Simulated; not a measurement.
# As2Si2Cs2, a composed functional: a self-consistent calculation at fixed positions

Program: an electronic-structure code (development build), plane waves with its own PAW datasets. The cell is a known structure type with other elements put in, at an estimated volume. It was generated, and needn't be a real material.

## Input

Lengths are in Å, energies in eV and positions fractional. Keys for the starting density, mixing and convergence are left out.

```yaml
crystal:
  lattice:
    - [4.074399, 0.0, 0.0]
    - [0.0, 4.074399, 0.0]
    - [0.0, 0.0, 8.961082]
  atoms:
    - { symbol: As, position: [0.0, 0.0, 0.0] }
    - { symbol: As, position: [0.5, 0.5, 0.0] }
    - { symbol: Si, position: [0.0, 0.5, 0.635] }
    - { symbol: Si, position: [0.5, 0.0, 0.365] }
    - { symbol: Cs, position: [0.0, 0.5, 0.284] }
    - { symbol: Cs, position: [0.5, 0.0, 0.716] }
kpoints:
  mp_grid: { grid: [3, 3, 1], shift: [0, 0, 0] }
magnetization:
  spin_polarized: false
scf:
  occupations: { method: fermi_dirac }
hamiltonian:
  pseudopotentials: { kind: paw }
  xc:
    exchange: pbe
    correlation: pbe
    exx: [{ coeff: 0.399, omega: 1.174 }, { coeff: 0.136 }]
basis:
  ecutwfc: 420
```

## Result

The hybrid ran on the mesh above. Its free energy and density were then corrected to a 5×5×2 mesh, by adding the change that a PBE run showed between the two meshes.

- Free energy: -22332.5697 eV per cell, -3722.0949 eV per atom (its zero depends on the PAW datasets)
- Valence electrons: 56
- k-points at the start of the run: 3
- Spin: not polarised

Electrons near each atom are the smooth valence density's integral over a sphere (radii in Å: As 1.40, Si 1.40, Cs 1.40). The spheres may overlap, only waves up to 11 Å⁻¹ are summed, and the values aren't ionic charges.

| Atom | Electrons |
|---|---|
| As 1 | 13.79 |
| As 2 | 13.79 |
| Si 3 | 2.86 |
| Si 4 | 2.86 |
| Cs 5 | 6.84 |
| Cs 6 | 6.84 |

Long-wave Fourier components of the smooth valence density, as its integral over the cell times exp(-iG·r), in electrons:

| h k l | d, Å | Re | Im |
|---|---|---|---|
| 0 0 1 | 8.961 | 20.6 | 0.00 |
| 0 0 2 | 4.481 | 14.4 | 0.00 |
| 0 1 1 | 3.709 | 0.00 | 5.81 |
| 0 1 -1 | 3.709 | 0.00 | -5.81 |
| 1 0 1 | 3.709 | 0.00 | -5.81 |
| 1 0 -1 | 3.709 | 0.00 | 5.81 |
| 0 1 2 | 3.014 | 0.00 | -0.54 |
| 0 1 -2 | 3.014 | 0.00 | 0.54 |
| 1 0 2 | 3.014 | 0.00 | 0.54 |
| 1 0 -2 | 3.014 | 0.00 | -0.54 |
| 0 0 3 | 2.987 | 24.7 | 0.00 |
| 1 1 0 | 2.881 | 12.5 | 0.00 |
| 1 -1 0 | 2.881 | 12.5 | 0.00 |
| 1 1 1 | 2.743 | 20.7 | 0.00 |

This state isn't known to be the ground state.
